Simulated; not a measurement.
# CoO6C6H3, a composed functional: a self-consistent calculation at fixed positions

Program: an electronic-structure code (development build), plane waves with its own PAW datasets. The cell is a known structure type with other elements put in, at an estimated volume. It was generated, and needn't be a real material.

## Input

Lengths are in Å, energies in eV and positions fractional. Keys for the starting density, mixing and convergence are left out.

```yaml
crystal:
  lattice:
    - [6.380345, 0.0, 0.0]
    - [-3.190172, 5.525542, 0.0]
    - [0.0, 0.0, 5.690658]
  atoms:
    - { symbol: Co, position: [0.0, 0.0, 0.0] }
    - { symbol: O, position: [0.37647, 0.0, 0.32137] }
    - { symbol: O, position: [0.0, 0.37647, 0.32137] }
    - { symbol: O, position: [0.62353, 0.62353, 0.32137] }
    - { symbol: O, position: [0.0, 0.62353, 0.67863] }
    - { symbol: O, position: [0.62353, 0.0, 0.67863] }
    - { symbol: O, position: [0.37647, 0.37647, 0.67863] }
    - { symbol: C, position: [0.23758, 0.0, 0.19419] }
    - { symbol: C, position: [0.0, 0.23758, 0.19419] }
    - { symbol: C, position: [0.76242, 0.76242, 0.19419] }
    - { symbol: C, position: [0.0, 0.76242, 0.80581] }
    - { symbol: C, position: [0.76242, 0.0, 0.80581] }
    - { symbol: C, position: [0.23758, 0.23758, 0.80581] }
    - { symbol: H, position: [0.5, 0.0, 0.5] }
    - { symbol: H, position: [0.0, 0.5, 0.5] }
    - { symbol: H, position: [0.5, 0.5, 0.5] }
kpoints:
  mp_grid: { grid: [3, 3, 3], shift: [0.0, 0.0, 0.5] }
magnetization:
  spin_polarized: false
scf:
  occupations: { method: gaussian, width: 0.0374 }
  lower_state_search: "off"
hamiltonian:
  pseudopotentials: { kind: paw }
  xc: { exchange: r2scan, correlation: pbe }
basis:
  ecutwfc: 500
```

## Result

- Free energy: -10074.2045 eV per cell, -629.6378 eV per atom (its zero depends on the PAW datasets)
- Energy extrapolated to zero smearing: -10074.2004 eV per cell
- Valence electrons: 80
- k-points at the start of the run: 7
- Spin: not polarised

Electrons near each atom are the smooth valence density's integral over a sphere (radii in Å: Co 1.39, O 0.95, C 1.06, H 0.66). The spheres may overlap, only waves up to 11 Å⁻¹ are summed, and the values aren't ionic charges.

| Atom | Electrons |
|---|---|
| Co 1 | 18.47 |
| O 2 | 6.14 |
| O 3 | 6.14 |
| O 4 | 6.14 |
| O 5 | 6.14 |
| O 6 | 6.14 |
| O 7 | 6.14 |
| C 8 | 4.91 |
| C 9 | 4.91 |
| C 10 | 4.91 |
| C 11 | 4.91 |
| C 12 | 4.91 |
| C 13 | 4.91 |
| H 14 | 0.61 |
| H 15 | 0.61 |
| H 16 | 0.61 |

Long-wave Fourier components of the smooth valence density, as its integral over the cell times exp(-iG·r), in electrons:

| h k l | d, Å | Re | Im |
|---|---|---|---|
| 0 0 1 | 5.691 | 6.21 | 0.00 |
| 0 1 0 | 5.526 | 17.8 | 0.00 |
| 1 0 0 | 5.526 | 17.8 | 0.00 |
| 1 -1 0 | 5.526 | 17.8 | 0.00 |
| 1 0 1 | 3.964 | 18.9 | 0.00 |
| 1 0 -1 | 3.964 | 18.9 | 0.00 |
| 1 -1 1 | 3.964 | 18.9 | 0.00 |
| 1 -1 -1 | 3.964 | 18.9 | 0.00 |
| 0 1 1 | 3.964 | 18.9 | 0.00 |
| 0 1 -1 | 3.964 | 18.9 | 0.00 |
| 2 -1 0 | 3.190 | -3.99 | 0.00 |
| 1 1 0 | 3.190 | -3.99 | 0.00 |
| 1 -2 0 | 3.190 | -3.99 | 0.00 |
| 0 0 2 | 2.845 | -11.0 | 0.00 |

This state isn't known to be the ground state.
